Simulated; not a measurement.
# Sn2Sr2Cd2, a composed functional: a self-consistent calculation at fixed positions

Program: an electronic-structure code (development build), plane waves with its own PAW datasets. The cell is a known structure type with other elements put in, then strained and with its atoms displaced. It was generated, and needn't be a real material.

## Input

Lengths are in Å, energies in eV and positions fractional. Keys for the starting density, mixing and convergence are left out.

```yaml
crystal:
  lattice:
    - [2.268787, 4.001358, -0.008191]
    - [-2.337891, 4.041255, -0.041983]
    - [0.070782, -0.060679, 9.479789]
  atoms:
    - { symbol: Sn, position: [0.331549, 0.346567, 0.245003] }
    - { symbol: Sn, position: [0.670189, 0.668317, 0.755117] }
    - { symbol: Sr, position: [0.000924, 0.003522, 0.994618] }
    - { symbol: Sr, position: [0.982605, 0.002732, 0.500595] }
    - { symbol: Cd, position: [0.348146, 0.326003, 0.742645] }
    - { symbol: Cd, position: [0.691332, 0.636202, 0.23573] }
kpoints:
  mp_grid: { grid: [3, 3, 1], shift: [0, 0, 0] }
magnetization:
  spin_polarized: false
scf:
  occupations: { method: fermi_dirac }
hamiltonian:
  pseudopotentials: { kind: paw }
  xc: { exchange: pbesol, correlation: pbesol, exx: { coeff: 0.236 } }
basis:
  ecutwfc: 420
```

## Result

The hybrid ran on the mesh above. Its free energy and density were then corrected to a 5×5×2 mesh, by adding the change that a PBEsol run showed between the two meshes.

- Free energy: -35376.6073 eV per cell, -5896.1012 eV per atom (its zero depends on the PAW datasets)
- Valence electrons: 88
- k-points at the start of the run: 5
- Spin: not polarised

Electrons near each atom are the smooth valence density's integral over a sphere (radii in Å: Sn 1.40, Sr 1.40, Cd 1.40). The spheres may overlap, only waves up to 11 Å⁻¹ are summed, and the values aren't ionic charges.

| Atom | Electrons |
|---|---|
| Sn 1 | 12.47 |
| Sn 2 | 12.47 |
| Sr 3 | 7.98 |
| Sr 4 | 7.96 |
| Cd 5 | 18.96 |
| Cd 6 | 18.97 |

Long-wave Fourier components of the smooth valence density, as the integral over the cell of the density times exp(-iG·r), in electrons:

| h k l | d, Å | Re | Im |
|---|---|---|---|
| 0 0 1 | 9.479 | 1.67 | 0.39 |
| 0 0 2 | 4.739 | -41.6 | -4.13 |
| 0 1 0 | 4.027 | -16.3 | -1.83 |
| 1 1 0 | 4.021 | -12.3 | 0.99 |
| 1 0 0 | 3.967 | -12.5 | 2.52 |
| 0 1 -1 | 3.732 | -9.45 | -2.28 |
| 1 1 -1 | 3.718 | 9.38 | -1.96 |
| 1 1 1 | 3.685 | -10.5 | -3.05 |
| 0 1 1 | 3.681 | 7.67 | 5.55 |
| 1 0 1 | 3.668 | 9.25 | -1.81 |
| 1 0 -1 | 3.651 | -9.93 | 4.20 |
| 0 0 3 | 3.159 | -3.41 | 0.18 |
| 0 1 -2 | 3.098 | 33.7 | -1.16 |
| 1 1 -2 | 3.085 | 30.2 | -2.28 |

This state isn't known to be the ground state.
